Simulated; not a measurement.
# Rb2O2Rh, a composed functional: a self-consistent calculation at fixed positions

Program: an electronic-structure code (development build), plane waves with its own PAW datasets. The cell is a known structure type with other elements put in, at an estimated volume. It was generated, and needn't be a real material.

## Input

Lengths are in Å, energies in eV and positions fractional. Keys for the starting density, mixing and convergence are left out.

```yaml
crystal:
  lattice:
    - [0.0, 4.202689, 0.0]
    - [4.202689, 0.0, 0.0]
    - [2.101344, 2.101344, -6.630886]
  atoms:
    - { symbol: Rb, position: [0.3451, 0.3451, 0.3098] }
    - { symbol: Rb, position: [0.6549, 0.6549, 0.6902] }
    - { symbol: O, position: [0.1273, 0.1273, 0.7454] }
    - { symbol: O, position: [0.8727, 0.8727, 0.2546] }
    - { symbol: Rh, position: [0.0, 0.0, 0.0] }
kpoints:
  mp_grid: { grid: [5, 5, 3], shift: [0.5, 0.5, 0.5] }
magnetization:
  spin_polarized: false
scf:
  occupations: { method: fermi_dirac }
  lower_state_search: "off"
hamiltonian:
  pseudopotentials: { kind: paw }
  xc: { exchange: { b88: 0.14, rpw86: 0.86 }, correlation: pbe }
basis:
  ecutwfc: 420
```

## Result

- Free energy: -14188.3460 eV per cell, -2837.6692 eV per atom (its zero depends on the PAW datasets)
- Energy extrapolated to zero smearing: -14188.2374 eV per cell
- Valence electrons: 47
- k-points at the start of the run: 24
- Spin: not polarised

Electrons near each atom are the smooth valence density's integral over a sphere (radii in Å: Rb 1.40, O 0.95, Rh 1.40). The spheres may overlap, only waves up to 11 Å⁻¹ are summed, and the values aren't ionic charges.

| Atom | Electrons |
|---|---|
| Rb 1 | 7.47 |
| Rb 2 | 7.47 |
| O 3 | 5.75 |
| O 4 | 5.75 |
| Rh 5 | 17.48 |

Long-wave Fourier components of the smooth valence density, as its integral over the cell times exp(-iG·r), in electrons:

| h k l | d, Å | Re | Im |
|---|---|---|---|
| 0 0 1 | 6.631 | 9.66 | 0.00 |
| 0 1 0 | 4.006 | 13.7 | 0.00 |
| 0 1 1 | 4.006 | 13.7 | 0.00 |
| 1 0 0 | 4.006 | 13.7 | 0.00 |
| 1 0 1 | 4.006 | 13.7 | 0.00 |
| 0 0 2 | 3.315 | -4.69 | 0.00 |
| 0 1 2 | 3.046 | 12.3 | 0.00 |
| 0 1 -1 | 3.046 | 12.3 | 0.00 |
| 1 0 2 | 3.046 | 12.3 | 0.00 |
| 1 0 -1 | 3.046 | 12.3 | 0.00 |
| 1 1 1 | 2.972 | 27.5 | 0.00 |
| 1 -1 0 | 2.972 | 27.5 | 0.00 |
| 1 1 0 | 2.712 | 6.51 | 0.00 |
| 1 1 2 | 2.712 | 6.51 | 0.00 |

This state isn't known to be the ground state.
